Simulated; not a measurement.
# Sn3NiSr, PBE: a self-consistent calculation at fixed positions

Program: an electronic-structure code (development build), plane waves with its own PAW datasets. The cell is strained, with displaced atoms. It was generated, and needn't be a real material.

## Input

Lengths are in Å, energies in eV and positions fractional. Keys for the starting density, mixing and convergence are left out.

```yaml
crystal:
  lattice:
    - [-0.073663, 4.651318, -0.056148]
    - [4.667834, -0.073663, 0.091047]
    - [2.192593, 2.353268, -5.607008]
  atoms:
    - { symbol: Sn, position: [0.744283, 0.25708, 0.4972] }
    - { symbol: Sn, position: [0.235893, 0.726857, 0.523313] }
    - { symbol: Sn, position: [0.463303, 0.405136, 0.11234] }
    - { symbol: Ni, position: [0.623213, 0.68128, 0.738751] }
    - { symbol: Sr, position: [0.058862, 0.988954, 0.969761] }
kpoints:
  mp_grid: { grid: [4, 4, 3], shift: [0.0, 0.0, 0.0] }
magnetization:
  spin_polarized: false
scf:
  occupations: { method: fermi_dirac }
  lower_state_search: "off"
hamiltonian:
  pseudopotentials: { kind: paw }
  xc: pbe
basis:
  ecutwfc: 420
```

## Result

- Free energy: -27457.8442 eV per cell, -5491.5688 eV per atom (its zero depends on the PAW datasets)
- Energy extrapolated to zero smearing: -27457.8101 eV per cell
- Valence electrons: 70
- k-points at the start of the run: 26
- Spin: not polarised

Electrons near each atom are the smooth valence density's integral over a sphere (radii in Å: Sn 1.40, Ni 1.38, Sr 1.40). The spheres may overlap, only waves up to 11 Å⁻¹ are summed, and the values aren't ionic charges.

| Atom | Electrons |
|---|---|
| Sn 1 | 12.26 |
| Sn 2 | 12.27 |
| Sn 3 | 12.47 |
| Ni 4 | 17.96 |
| Sr 5 | 8.08 |

Long-wave Fourier components of the smooth valence density, as the integral over the cell of the density times exp(-iG·r), in electrons:

| h k l | d, Å | Re | Im |
|---|---|---|---|
| 0 0 1 | 5.620 | -8.02 | 11.9 |
| 0 1 0 | 4.366 | -10.8 | 8.70 |
| 1 0 1 | 4.331 | -11.9 | -8.32 |
| 1 0 0 | 4.262 | -14.8 | 6.20 |
| 0 1 1 | 4.252 | -17.5 | -4.67 |
| 1 -1 0 | 3.345 | 8.60 | -0.48 |
| 1 1 1 | 3.243 | 9.81 | -4.14 |
| 0 1 -1 | 2.976 | 18.0 | -3.18 |
| 1 0 2 | 2.950 | 10.2 | -0.42 |
| 1 -1 1 | 2.930 | 18.2 | 3.34 |
| 1 0 -1 | 2.885 | 7.35 | 0.03 |
| 0 1 2 | 2.869 | 6.81 | -3.72 |
| 1 1 0 | 2.821 | 20.0 | -6.35 |
| 1 -1 -1 | 2.821 | 29.9 | -11.4 |

This state isn't known to be the ground state. Spin polarisation was switched off, and a magnetic state may lie much lower.
